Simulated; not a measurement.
# Cr2B2, r2SCAN: a self-consistent calculation at fixed positions

Program: an electronic-structure code (development build), plane waves with its own PAW datasets. The cell is strained, with displaced atoms. It was generated, and needn't be a real material.

## Input

Lengths are in Å, energies in eV and positions fractional. Keys for the starting density, mixing and convergence are left out.

```yaml
crystal:
  lattice:
    - [2.875291, -0.036887, -0.040587]
    - [1.486459, -3.880642, -0.078165]
    - [0.040081, -0.043186, -2.874306]
  atoms:
    - { symbol: Cr, position: [0.13484, 0.696123, 0.75003] }
    - { symbol: Cr, position: [0.848776, 0.292355, 0.240249] }
    - { symbol: B, position: [0.410835, 0.143551, 0.750711] }
    - { symbol: B, position: [0.567717, 0.869993, 0.250635] }
kpoints:
  mp_grid: { grid: [7, 5, 6], shift: [0.0, 0.5, 0.0] }
magnetization:
  spin_polarized: false
scf:
  occupations: { method: fermi_dirac }
  lower_state_search: "off"
hamiltonian:
  pseudopotentials: { kind: paw }
  xc: r2scan
basis:
  ecutwfc: 500
```

## Result

- Free energy: -7080.0406 eV per cell, -1770.0102 eV per atom (its zero depends on the PAW datasets)
- Energy extrapolated to zero smearing: -7080.0028 eV per cell
- Valence electrons: 34
- k-points at the start of the run: 106
- Spin: not polarised

Electrons near each atom are the smooth valence density's integral over a sphere (radii in Å: Cr 1.40, B 1.15). The spheres may overlap, only waves up to 11 Å⁻¹ are summed, and the values aren't ionic charges.

| Atom | Electrons |
|---|---|
| Cr 1 | 14.44 |
| Cr 2 | 14.52 |
| B 3 | 3.61 |
| B 4 | 3.58 |

Long-wave Fourier components of the smooth valence density, as its integral over the cell times exp(-iG·r), in electrons:

| h k l | d, Å | Re | Im |
|---|---|---|---|
| 0 1 0 | 3.860 | -4.00 | -0.34 |
| 0 0 1 | 2.873 | 0.57 | 0.02 |
| 1 1 0 | 2.715 | 7.55 | 0.81 |
| 1 0 0 | 2.672 | 8.74 | 0.42 |
| 0 1 1 | 2.338 | -13.5 | -1.07 |
| 0 1 -1 | 2.273 | 12.9 | 0.13 |
| 1 1 1 | 2.010 | -11.0 | -1.27 |
| 1 0 1 | 1.971 | 10.8 | 0.87 |
| 1 0 -1 | 1.942 | -10.1 | -0.23 |
| 1 2 0 | 1.941 | -12.3 | -1.49 |
| 1 1 -1 | 1.938 | 10.9 | 0.62 |
| 0 2 0 | 1.930 | -10.4 | -0.74 |
| 1 -1 0 | 1.894 | -11.6 | -0.19 |
| 1 2 1 | 1.640 | -3.56 | -0.48 |

This state isn't known to be the ground state.
